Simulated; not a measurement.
# Ga6Nb2, PBE with spin-orbit coupling: a self-consistent calculation at fixed positions

Program: an electronic-structure code (development build), plane waves with its own PAW datasets. The cell matches entry 1522506 of the Crystallography Open Database, at 1.035 times its volume per atom.

## Input

Lengths are in Å, energies in eV and positions fractional. Keys for the starting density, mixing and convergence are left out.

```yaml
crystal:
  lattice:
    - [0.0, 3.833984, 0.0]
    - [3.833984, 0.0, 0.0]
    - [3.833984, 3.833984, -8.84143]
  atoms:
    - { symbol: Ga, position: [0.5, 0.5, 0.0] }
    - { symbol: Ga, position: [0.5, 0.5, 0.5] }
    - { symbol: Nb, position: [0.0, 0.0, 0.0], spin: 1, spin_axis: [0.36966, 0.36966, -0.85247] }
    - { symbol: Nb, position: [0.0, 0.0, 0.5], spin: 1, spin_axis: [0.36966, 0.36966, -0.85247] }
    - { symbol: Ga, position: [0.75, 0.25, 0.25] }
    - { symbol: Ga, position: [0.75, 0.25, 0.75] }
    - { symbol: Ga, position: [0.25, 0.75, 0.25] }
    - { symbol: Ga, position: [0.25, 0.75, 0.75] }
kpoints:
  mp_grid: { grid: [5, 5, 2], shift: [0.5, 0.5, 0.5] }
magnetization:
  noncollinear: true
  spin_orbit: true
scf:
  occupations: { method: fermi_dirac, width: 0.0888 }
hamiltonian:
  pseudopotentials: { kind: paw_fr }
  xc: pbe
basis:
  ecutwfc: 420
```

## Result

- Free energy: -31807.6373 eV per cell, -3975.9547 eV per atom (its zero depends on the PAW datasets)
- Energy extrapolated to zero smearing: -31807.6227 eV per cell
- Valence electrons: 104
- k-points at the start of the run: 15
- Spin: spinor wavefunctions, with every site's spin moment under 0.01 μB

Electrons near each atom are the smooth valence density's integral over a sphere (radii in Å: Ga 1.40, Nb 1.40). The spheres may overlap, only waves up to 11 Å⁻¹ are summed, and the values aren't ionic charges.

| Atom | Electrons |
|---|---|
| Ga 1 | 12.23 |
| Ga 2 | 12.23 |
| Nb 3 | 11.40 |
| Nb 4 | 11.40 |
| Ga 5 | 12.16 |
| Ga 6 | 12.16 |
| Ga 7 | 12.16 |
| Ga 8 | 12.16 |

Long-wave Fourier components of the smooth valence density, as its integral over the cell times exp(-iG·r), in electrons:

| h k l | d, Å | Re | Im |
|---|---|---|---|
| 0 0 2 | 4.421 | -2.71 | 0.00 |
| 0 1 0 | 3.518 | -3.69 | 0.00 |
| 0 1 2 | 3.518 | -3.69 | 0.00 |
| 1 0 0 | 3.518 | -3.69 | 0.00 |
| 1 0 2 | 3.518 | -3.69 | 0.00 |
| 1 1 2 | 2.711 | -5.12 | 0.00 |
| 1 -1 0 | 2.711 | -5.15 | 0.00 |
| 0 1 4 | 2.337 | -6.05 | 0.00 |
| 0 1 -2 | 2.337 | -6.05 | 0.00 |
| 1 0 4 | 2.337 | -6.05 | 0.00 |
| 1 0 -2 | 2.337 | -6.05 | 0.00 |
| 1 1 0 | 2.311 | 55.6 | 0.00 |
| 1 1 4 | 2.311 | 55.6 | 0.00 |
| 1 -1 2 | 2.311 | 55.6 | 0.00 |

This state isn't known to be the ground state.
